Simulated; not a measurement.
# O3Ga2Au2, a composed functional: a self-consistent calculation at fixed positions

Program: an electronic-structure code (development build), plane waves with its own PAW datasets. The cell is a crystal's, with a point defect. It was generated, and needn't be a real material.

## Input

Lengths are in Å, energies in eV and positions fractional. Keys for the starting density, mixing and convergence are left out.

```yaml
crystal:
  lattice:
    - [2.980341, -0.010631, 0.016222]
    - [-1.499377, 2.607391, -0.015996]
    - [0.066555, -0.037358, 12.438896]
  atoms:
    - { symbol: O, position: [0.3334, 0.666103, 0.078263] }
    - { symbol: O, position: [0.649503, 0.339218, 0.58007] }
    - { symbol: O, position: [0.323184, 0.659167, 0.421161] }
    - { symbol: Ga, position: [0.003461, 0.017853, 0.002366] }
    - { symbol: Ga, position: [0.006626, 0.0016, 0.499434] }
    - { symbol: Au, position: [0.328198, 0.660963, 0.245094] }
    - { symbol: Au, position: [0.668753, 0.368095, 0.747807] }
kpoints:
  mp_grid: { grid: [7, 7, 2], shift: [0.0, 0.5, 0.0] }
magnetization:
  spin_polarized: false
scf:
  occupations: { method: fermi_dirac, width: 0.041 }
  lower_state_search: "off"
hamiltonian:
  pseudopotentials: { kind: paw }
  xc:
    exchange: { pbe: { weight: 1.0, kappa: 0.476, mu: 0.2198 } }
    correlation: lyp
basis:
  ecutwfc: 420
```

## Result

- Free energy: -35484.6724 eV per cell, -5069.2389 eV per atom (its zero depends on the PAW datasets)
- Energy extrapolated to zero smearing: -35484.6693 eV per cell
- Valence electrons: 82
- k-points at the start of the run: 50
- Spin: not polarised

Electrons near each atom are the smooth valence density's integral over a sphere (radii in Å: O 0.95, Ga 1.40, Au 1.40). The spheres may overlap, only waves up to 11 Å⁻¹ are summed, and the values aren't ionic charges.

| Atom | Electrons |
|---|---|
| O 1 | 5.74 |
| O 2 | 5.74 |
| O 3 | 5.72 |
| Ga 4 | 12.39 |
| Ga 5 | 12.93 |
| Au 6 | 17.85 |
| Au 7 | 17.75 |

Long-wave Fourier components of the smooth valence density, as its integral over the cell times exp(-iG·r), in electrons:

| h k l | d, Å | Re | Im |
|---|---|---|---|
| 0 0 1 | 12.438 | -4.86 | -2.94 |
| 0 0 2 | 6.219 | -1.14 | -6.38 |
| 0 0 3 | 4.146 | -1.07 | -5.60 |
| 0 0 4 | 3.110 | 37.0 | -2.31 |
| 0 1 0 | 2.602 | -1.91 | 3.52 |
| 1 -1 0 | 2.594 | 2.92 | 2.81 |
| 1 0 0 | 2.578 | 0.84 | -4.39 |
| 0 1 -1 | 2.550 | -18.6 | 3.17 |
| 1 -1 1 | 2.546 | 24.1 | 7.50 |
| 0 1 1 | 2.544 | 22.3 | 1.90 |
| 1 -1 -1 | 2.533 | -21.6 | 1.78 |
| 1 0 1 | 2.528 | -20.2 | -2.58 |
| 1 0 -1 | 2.521 | 23.7 | -3.21 |
| 0 0 5 | 2.488 | 4.00 | -3.28 |

This state isn't known to be the ground state.
